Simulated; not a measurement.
# Hg3In3Sm3, a composed functional: a self-consistent calculation at fixed positions

Program: an electronic-structure code (development build), plane waves with its own PAW datasets. The cell is a known structure type with other elements put in, then strained and with its atoms displaced. It was generated, and needn't be a real material.

## Input

Lengths are in Å, energies in eV and positions fractional. Keys for the starting density, mixing and convergence are left out.

```yaml
crystal:
  lattice:
    - [4.014596, 6.861774, -0.021647]
    - [-3.978997, 6.841221, -0.016199]
    - [-0.002854, -0.011449, 4.159136]
  atoms:
    - { symbol: Hg, position: [0.303748, 0.365748, 0.959603] }
    - { symbol: Hg, position: [0.673071, 0.651589, 0.094759] }
    - { symbol: In, position: [0.210416, 0.792846, 0.965536] }
    - { symbol: In, position: [0.81926, 0.993085, 0.934648] }
    - { symbol: In, position: [0.997115, 0.233201, 0.064678] }
    - { symbol: Sm, position: [0.544627, 0.435014, 0.458258] }
    - { symbol: Sm, position: [0.406018, 0.982289, 0.468108] }
    - { symbol: Sm, position: [0.998461, 0.571622, 0.505635] }
    - { symbol: Hg, position: [0.986413, 0.045453, 0.453018] }
kpoints:
  mp_grid: { grid: [3, 3, 4], shift: [0.5, 0.0, 0.5] }
magnetization:
  spin_polarized: false
scf:
  occupations: { method: gaussian, width: 0.2512 }
  lower_state_search: "off"
hamiltonian:
  pseudopotentials: { kind: paw }
  xc: { exchange: { pbe: 0.1, rpbe: 0.9 }, correlation: vwn5 }
basis:
  ecutwfc: 420
```

## Result

- Free energy: -83713.6841 eV per cell, -9301.5205 eV per atom (its zero depends on the PAW datasets)
- Energy extrapolated to zero smearing: -83713.1741 eV per cell
- Valence electrons: 147
- k-points at the start of the run: 18
- Spin: not polarised

Electrons near each atom are the smooth valence density's integral over a sphere (radii in Å: Hg 1.40, In 1.40, Sm 1.40). The spheres may overlap, only waves up to 11 Å⁻¹ are summed, and the values aren't ionic charges.

| Atom | Electrons |
|---|---|
| Hg 1 | 18.79 |
| Hg 2 | 18.83 |
| In 3 | 11.67 |
| In 4 | 11.72 |
| In 5 | 11.97 |
| Sm 6 | 13.77 |
| Sm 7 | 13.75 |
| Sm 8 | 13.79 |
| Hg 9 | 19.22 |

Long-wave Fourier components of the smooth valence density, as its integral over the cell times exp(-iG·r), in electrons:

| h k l | d, Å | Re | Im |
|---|---|---|---|
| 1 0 0 | 6.920 | 11.9 | -3.79 |
| 0 1 0 | 6.889 | -0.86 | -1.64 |
| 1 1 0 | 6.851 | 8.70 | -6.19 |
| 0 0 1 | 4.159 | 6.93 | -12.0 |
| 1 -1 0 | 3.997 | 29.2 | 5.41 |
| 2 1 0 | 3.975 | 24.4 | 6.20 |
| 1 2 0 | 3.957 | 29.9 | -14.4 |
| 1 0 -1 | 3.571 | -11.8 | -3.30 |
| 1 1 -1 | 3.564 | 13.1 | 5.20 |
| 0 1 -1 | 3.563 | -11.4 | 0.15 |
| 1 0 1 | 3.559 | 6.50 | -0.39 |
| 0 1 1 | 3.558 | -8.03 | 4.13 |
| 1 1 1 | 3.547 | -24.6 | 3.63 |
| 2 0 0 | 3.460 | 12.2 | 6.42 |

A later search on this cell and these settings reached a state 1.6 meV per atom lower, so the state above isn't the ground state.
